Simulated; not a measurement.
# La2PdO4, PBE0: a self-consistent calculation at fixed positions

Program: an electronic-structure code (development build), plane waves with its own PAW datasets. The cell is strained, with displaced atoms. It was generated, and needn't be a real material.

## Input

Lengths are in Å, energies in eV and positions fractional. Keys for the starting density, mixing and convergence are left out.

```yaml
crystal:
  lattice:
    - [0.114675, 3.984259, 0.000101]
    - [4.1682, 0.114675, -0.11804]
    - [2.325119, 2.04931, -6.395522]
  atoms:
    - { symbol: La, position: [0.347363, 0.374956, 0.296895] }
    - { symbol: La, position: [0.672597, 0.648057, 0.698221] }
    - { symbol: Pd, position: [0.026335, 0.016224, 0.991662] }
    - { symbol: O, position: [0.474035, 0.98582, 0.003213] }
    - { symbol: O, position: [0.992509, 0.512595, 0.006707] }
    - { symbol: O, position: [0.758565, 0.232044, 0.504171] }
    - { symbol: O, position: [0.257179, 0.748392, 0.497801] }
kpoints:
  mp_grid: { grid: [3, 3, 2], shift: [0, 0, 0] }
magnetization:
  spin_polarized: false
scf:
  occupations: { method: gaussian, width: 0.0384 }
hamiltonian:
  pseudopotentials: { kind: paw }
  xc: pbe0
basis:
  ecutwfc: 420
```

## Result

The hybrid ran on the mesh above. Its free energy and density were then corrected to a 5×5×3 mesh, by adding the change that a PBE run showed between the two meshes.

- Free energy: -21758.7928 eV per cell, -3108.3990 eV per atom (its zero depends on the PAW datasets)
- Valence electrons: 64
- k-points at the start of the run: 10
- Spin: not polarised

Electrons near each atom are the smooth valence density's integral over a sphere (radii in Å: La 1.40, Pd 1.40, O 0.95). The spheres may overlap, only waves up to 11 Å⁻¹ are summed, and the values aren't ionic charges.

| Atom | Electrons |
|---|---|
| La 1 | 8.19 |
| La 2 | 8.22 |
| Pd 3 | 17.68 |
| O 4 | 5.78 |
| O 5 | 5.67 |
| O 6 | 5.75 |
| O 7 | 5.74 |

Long-wave Fourier components of the smooth valence density, as its integral over the cell times exp(-iG·r), in electrons:

| h k l | d, Å | Re | Im |
|---|---|---|---|
| 0 0 1 | 6.329 | 10.7 | 0.48 |
| 0 1 1 | 4.019 | 7.26 | 0.65 |
| 0 1 0 | 3.885 | 6.50 | 0.05 |
| 1 0 0 | 3.799 | 7.49 | -2.44 |
| 1 0 1 | 3.794 | 5.80 | -1.84 |
| 0 0 2 | 3.164 | 23.5 | 0.32 |
| 0 1 2 | 3.050 | 19.9 | 0.69 |
| 1 1 1 | 2.959 | 1.00 | -4.19 |
| 1 0 -1 | 2.898 | 18.5 | -3.41 |
| 1 0 2 | 2.892 | 18.5 | -1.61 |
| 0 1 -1 | 2.880 | 17.2 | -1.70 |
| 1 -1 0 | 2.797 | 0.66 | -0.52 |
| 1 1 2 | 2.722 | 8.82 | -1.94 |
| 1 1 0 | 2.642 | 8.42 | -3.33 |

This state isn't known to be the ground state.
